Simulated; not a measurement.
# As2TeI2, ωPBEh: a self-consistent calculation at fixed positions

Program: an electronic-structure code (development build), plane waves with its own PAW datasets. The cell is a crystal's, with a point defect. It was generated, and needn't be a real material.

## Input

Lengths are in Å, energies in eV and positions fractional. Keys for the starting density, mixing and convergence are left out.

```yaml
crystal:
  lattice:
    - [7.303248, 0.008172, -0.028034]
    - [0.386584, 5.779288, 3.791293]
    - [-1.1523, -0.976578, 3.783971]
  atoms:
    - { symbol: As, position: [0.720399, 0.525348, 0.511452] }
    - { symbol: As, position: [0.258535, 0.451163, 0.341777] }
    - { symbol: Te, position: [0.883579, 0.780003, 0.07973] }
    - { symbol: I, position: [0.66982, 0.213351, 0.213768] }
    - { symbol: I, position: [0.337336, 0.841162, 0.697484] }
kpoints:
  mp_grid: { grid: [2, 2, 3], shift: [0, 0, 0] }
magnetization:
  spin_polarized: false
scf:
  occupations: { method: gaussian, width: 0.0805 }
hamiltonian:
  pseudopotentials: { kind: paw }
  xc: wpbeh
basis:
  ecutwfc: 420
```

## Result

The hybrid ran on the mesh above. Its free energy and density were then corrected to a 3×3×5 mesh, by adding the change that a PBE run showed between the two meshes.

- Free energy: -31719.4521 eV per cell, -6343.8904 eV per atom (its zero depends on the PAW datasets)
- Valence electrons: 80
- k-points at the start of the run: 8
- Spin: not polarised

Electrons near each atom are the smooth valence density's integral over a sphere (radii in Å: As 1.40, Te 1.40, I 1.40). The spheres may overlap, only waves up to 11 Å⁻¹ are summed, and the values aren't ionic charges.

| Atom | Electrons |
|---|---|
| As 1 | 13.58 |
| As 2 | 13.33 |
| Te 3 | 13.90 |
| I 4 | 15.01 |
| I 5 | 14.96 |

Long-wave Fourier components of the smooth valence density, as its integral over the cell times exp(-iG·r), in electrons:

| h k l | d, Å | Re | Im |
|---|---|---|---|
| 1 0 0 | 6.916 | -7.94 | 9.52 |
| 0 1 0 | 6.543 | -12.0 | 9.87 |
| 1 1 0 | 5.159 | 6.88 | 7.38 |
| 1 -1 0 | 4.430 | -7.66 | -11.3 |
| 1 0 -1 | 3.797 | -2.86 | 11.1 |
| 0 1 1 | 3.781 | -1.38 | 14.3 |
| 1 -1 -1 | 3.708 | -0.48 | 5.61 |
| 0 0 1 | 3.695 | -8.76 | -14.1 |
| 2 0 0 | 3.458 | -30.7 | 8.19 |
| 0 2 0 | 3.272 | -5.01 | 11.4 |
| 2 1 0 | 3.268 | -10.2 | 11.8 |
| 1 2 0 | 3.147 | 16.7 | -9.26 |
| 2 0 -1 | 3.054 | 27.1 | -1.59 |
| 1 1 1 | 3.029 | 24.9 | 17.4 |

This state isn't known to be the ground state.
